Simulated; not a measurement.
# Te2OsSc6, r2SCAN: a self-consistent calculation at fixed positions

Program: an electronic-structure code (development build), plane waves with its own PAW datasets. The cell is a slab in vacuum. It was generated, and needn't be a real material.

## Input

Lengths are in Å, energies in eV and positions fractional. Keys for the starting density, mixing and convergence are left out.

```yaml
crystal:
  lattice:
    - [8.601689, 0.0, 0.0]
    - [3.575366, -6.775726, 0.0]
    - [0.0, 0.0, 20.08104455]
  atoms:
    - { symbol: Te, position: [0.800242, 0.60892, 0.49859913] }
    - { symbol: Te, position: [0.565045, 0.246951, 0.56554148] }
    - { symbol: Os, position: [0.1738, 0.940111, 0.531591] }
    - { symbol: Sc, position: [0.176383, 0.53931, 0.52605069] }
    - { symbol: Sc, position: [0.460254, 0.979039, 0.45437467] }
    - { symbol: Sc, position: [0.621509, 0.370816, 0.42328475] }
    - { symbol: Sc, position: [0.035259, 0.234871, 0.44186376] }
    - { symbol: Sc, position: [0.885977, 0.952728, 0.48724889] }
    - { symbol: Sc, position: [0.482634, 0.679423, 0.57671525] }
kpoints:
  mp_grid: { grid: [3, 3, 1], shift: [0.0, 0.0, 0.0] }
magnetization:
  spin_polarized: false
scf:
  occupations: { method: fermi_dirac, width: 0.1098 }
  lower_state_search: "off"
hamiltonian:
  pseudopotentials: { kind: paw }
  xc: r2scan
efield:
  axis: 3
  dipole_correction: true
basis:
  ecutwfc: 500
```

## Result

- Free energy: -38226.0348 eV per cell, -4247.3372 eV per atom (its zero depends on the PAW datasets)
- Energy extrapolated to zero smearing: -38225.7124 eV per cell
- Valence electrons: 114
- k-points at the start of the run: 5
- Spin: not polarised

Electrons near each atom are the smooth valence density's integral over a sphere (radii in Å: Te 1.40, Os 1.40, Sc 1.40). The spheres may overlap, only waves up to 11 Å⁻¹ are summed, and the values aren't ionic charges.

| Atom | Electrons |
|---|---|
| Te 1 | 14.22 |
| Te 2 | 14.13 |
| Os 3 | 14.68 |
| Sc 4 | 9.26 |
| Sc 5 | 9.24 |
| Sc 6 | 9.26 |
| Sc 7 | 9.45 |
| Sc 8 | 9.50 |
| Sc 9 | 9.41 |

Long-wave Fourier components of the smooth valence density, as its integral over the cell times exp(-iG·r), in electrons:

| h k l | d, Å | Re | Im |
|---|---|---|---|
| 0 0 1 | 20.081 | -107 | 3.28 |
| 0 0 2 | 10.040 | 87.6 | -5.97 |
| 1 0 0 | 7.607 | -6.81 | 5.26 |
| 1 0 1 | 7.114 | 8.72 | -10.5 |
| 1 0 -1 | 7.114 | -0.16 | 1.10 |
| 1 1 0 | 6.908 | 12.0 | -6.93 |
| 0 1 0 | 6.776 | 2.56 | -1.65 |
| 0 0 3 | 6.694 | -61.7 | 7.53 |
| 1 1 1 | 6.533 | -14.7 | 11.0 |
| 1 1 -1 | 6.533 | -5.29 | 1.90 |
| 0 1 1 | 6.420 | -8.39 | -1.05 |
| 0 1 -1 | 6.420 | 2.43 | 1.32 |
| 1 0 2 | 6.064 | -5.65 | 13.1 |
| 1 0 -2 | 6.064 | 10.5 | -6.71 |

This state isn't known to be the ground state.
